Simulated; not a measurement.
# LaFeAs3, a composed functional: a self-consistent calculation at fixed positions

Program: an electronic-structure code (development build), plane waves with its own PAW datasets. The cell is a known structure type with other elements put in, then strained and with its atoms displaced. It was generated, and needn't be a real material.

## Input

Lengths are in Å, energies in eV and positions fractional. Keys for the starting density, mixing and convergence are left out.

```yaml
crystal:
  lattice:
    - [0.130837, 4.616804, -0.044398]
    - [4.505437, 0.130837, 0.061185]
    - [2.248259, 2.424526, -5.156868]
  atoms:
    - { symbol: La, position: [0.949619, 0.974827, 0.012335] }
    - { symbol: Fe, position: [0.698945, 0.63674, 0.611143], spin: 4.0 }
    - { symbol: As, position: [0.45655, 0.440027, 0.066363] }
    - { symbol: As, position: [0.768902, 0.233811, 0.521813] }
    - { symbol: As, position: [0.270072, 0.738943, 0.485174] }
kpoints:
  mp_grid: { grid: [4, 4, 4], shift: [0, 0, 0] }
magnetization:
  spin_polarized: true
scf:
  occupations: { method: fermi_dirac }
hamiltonian:
  pseudopotentials: { kind: paw }
  xc: { preset: r2scan0, exx: 0.339 }
basis:
  ecutwfc: 500
```

## Result

- Free energy: -25339.6678 eV per cell, -5067.9336 eV per atom (its zero depends on the PAW datasets)
- Energy extrapolated to zero smearing: -25339.6646 eV per cell
- Valence electrons: 72
- k-points at the start of the run: 36
- Spin: collinear
- Total spin moment of the cell: about 3.0 μB

Electrons near each atom are the smooth valence density's integral over a sphere (radii in Å: La 1.40, Fe 1.40, As 1.40). The spheres may overlap, only waves up to 11 Å⁻¹ are summed, and the values aren't ionic charges. The spin moments are the program's own, from other spheres that don't overlap.

| Atom | Electrons | Spin moment, μB |
|---|---|---|
| La 1 | 8.08 | 0.01 |
| Fe 2 | 16.08 | 3.07 |
| As 3 | 14.10 | -0.04 |
| As 4 | 14.33 | -0.04 |
| As 5 | 14.06 | -0.04 |

Long-wave Fourier components of the smooth valence density, as its integral over the cell times exp(-iG·r), in electrons:

| h k l | d, Å | Re | Im |
|---|---|---|---|
| 0 0 1 | 5.163 | -17.1 | 3.76 |
| 1 0 1 | 4.242 | -13.5 | -8.73 |
| 1 0 0 | 4.178 | -10.1 | 11.3 |
| 0 1 0 | 4.167 | -13.4 | 6.54 |
| 0 1 1 | 4.083 | -3.43 | -12.0 |
| 1 1 1 | 3.317 | 4.73 | 9.54 |
| 1 -1 0 | 3.131 | 4.87 | -0.61 |
| 1 1 0 | 2.798 | 24.3 | -2.72 |
| 1 0 2 | 2.786 | 8.97 | 10.1 |
| 1 1 2 | 2.783 | 21.0 | 1.63 |
| 0 1 -1 | 2.771 | 4.78 | -7.98 |
| 1 0 -1 | 2.731 | 7.04 | -10.7 |
| 1 -1 1 | 2.718 | 24.5 | 0.90 |
| 0 1 2 | 2.697 | -2.54 | 12.2 |

This state isn't known to be the ground state.
